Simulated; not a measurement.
# AuSr2O6Cr, PBE +U: a self-consistent calculation at fixed positions

Program: an electronic-structure code (development build), plane waves with its own PAW datasets. The cell is a known structure type with other elements put in, at an estimated volume. It was generated, and needn't be a real material.

## Input

Lengths are in Å, energies in eV and positions fractional. Keys for the starting density, mixing and convergence are left out.

```yaml
crystal:
  lattice:
    - [0.0, 4.002608, 4.002608]
    - [4.002608, 0.0, 4.002608]
    - [4.002608, 4.002608, 0.0]
  atoms:
    - { symbol: Au, position: [0.0, 0.0, 0.0] }
    - { symbol: Sr, position: [0.25, 0.25, 0.25] }
    - { symbol: Sr, position: [0.75, 0.75, 0.75] }
    - { symbol: O, position: [0.75, 0.25, 0.25] }
    - { symbol: O, position: [0.25, 0.75, 0.25] }
    - { symbol: O, position: [0.25, 0.75, 0.75] }
    - { symbol: O, position: [0.75, 0.25, 0.75] }
    - { symbol: O, position: [0.25, 0.25, 0.75] }
    - { symbol: O, position: [0.75, 0.75, 0.25] }
    - { symbol: Cr, position: [0.5, 0.5, 0.5], spin: 3.0 }
kpoints:
  mp_grid: { grid: [4, 4, 4], shift: [0.0, 0.0, 0.0] }
magnetization:
  spin_polarized: true
scf:
  occupations: { method: fermi_dirac, width: 0.0471 }
hamiltonian:
  pseudopotentials: { kind: paw }
  xc: pbe
  hubbard:
    projectors: all-electron-ortho-atomic
    sites: [{ species: Cr, l: d, u: 3.38, j: 0.6 }]
    double_counting: amf
basis:
  ecutwfc: 420
```

## Result

- Free energy: -27022.0691 eV per cell, -2702.2069 eV per atom (its zero depends on the PAW datasets)
- Energy extrapolated to zero smearing: -27022.0586 eV per cell
- Valence electrons: 89
- k-points at the start of the run: 36 (the crystal's symmetry wasn't imposed)
- Spin: collinear
- Total spin moment of the cell: about 1.0 μB

Electrons near each atom are the smooth valence density's integral over a sphere (radii in Å: Au 1.40, Sr 1.40, O 0.95, Cr 1.40). The spheres may overlap, only waves up to 11 Å⁻¹ are summed, and the values aren't ionic charges. The spin moments are the program's own, from other spheres that don't overlap.

| Atom | Electrons | Spin moment, μB |
|---|---|---|
| Au 1 | 18.46 | -0.02 |
| Sr 2 | 8.01 | 0.00 |
| Sr 3 | 8.01 | 0.00 |
| O 4 | 5.67 | 0.03 |
| O 5 | 5.67 | 0.03 |
| O 6 | 5.67 | 0.03 |
| O 7 | 5.67 | 0.03 |
| O 8 | 5.67 | 0.03 |
| O 9 | 5.67 | 0.03 |
| Cr 10 | 13.80 | 0.70 |

Eigenvalues of the Hubbard occupation matrices (spin up; spin down):

- Cr 10 3d: 0.14 0.24 0.25 0.97 0.97; 0.15 0.15 0.30 0.30 0.91

Long-wave Fourier components of the smooth valence density, as its integral over the cell times exp(-iG·r), in electrons:

| h k l | d, Å | Re | Im |
|---|---|---|---|
| 0 0 1 | 4.622 | 3.57 | 0.00 |
| 0 1 0 | 4.622 | 3.56 | 0.00 |
| 1 0 0 | 4.622 | 3.56 | 0.00 |
| 1 1 1 | 4.622 | 3.56 | 0.00 |
| 0 1 1 | 4.003 | 22.6 | 0.00 |
| 1 0 1 | 4.003 | 22.6 | 0.00 |
| 1 1 0 | 4.003 | 22.6 | 0.00 |
| 0 1 -1 | 2.830 | 19.6 | 0.00 |
| 1 0 -1 | 2.830 | 19.6 | 0.00 |
| 1 1 2 | 2.830 | 19.6 | 0.00 |
| 1 2 1 | 2.830 | 19.6 | 0.00 |
| 1 -1 0 | 2.830 | 19.6 | 0.00 |
| 2 1 1 | 2.830 | 19.6 | 0.00 |
| 0 1 2 | 2.414 | 1.35 | 0.00 |

This state isn't known to be the ground state.
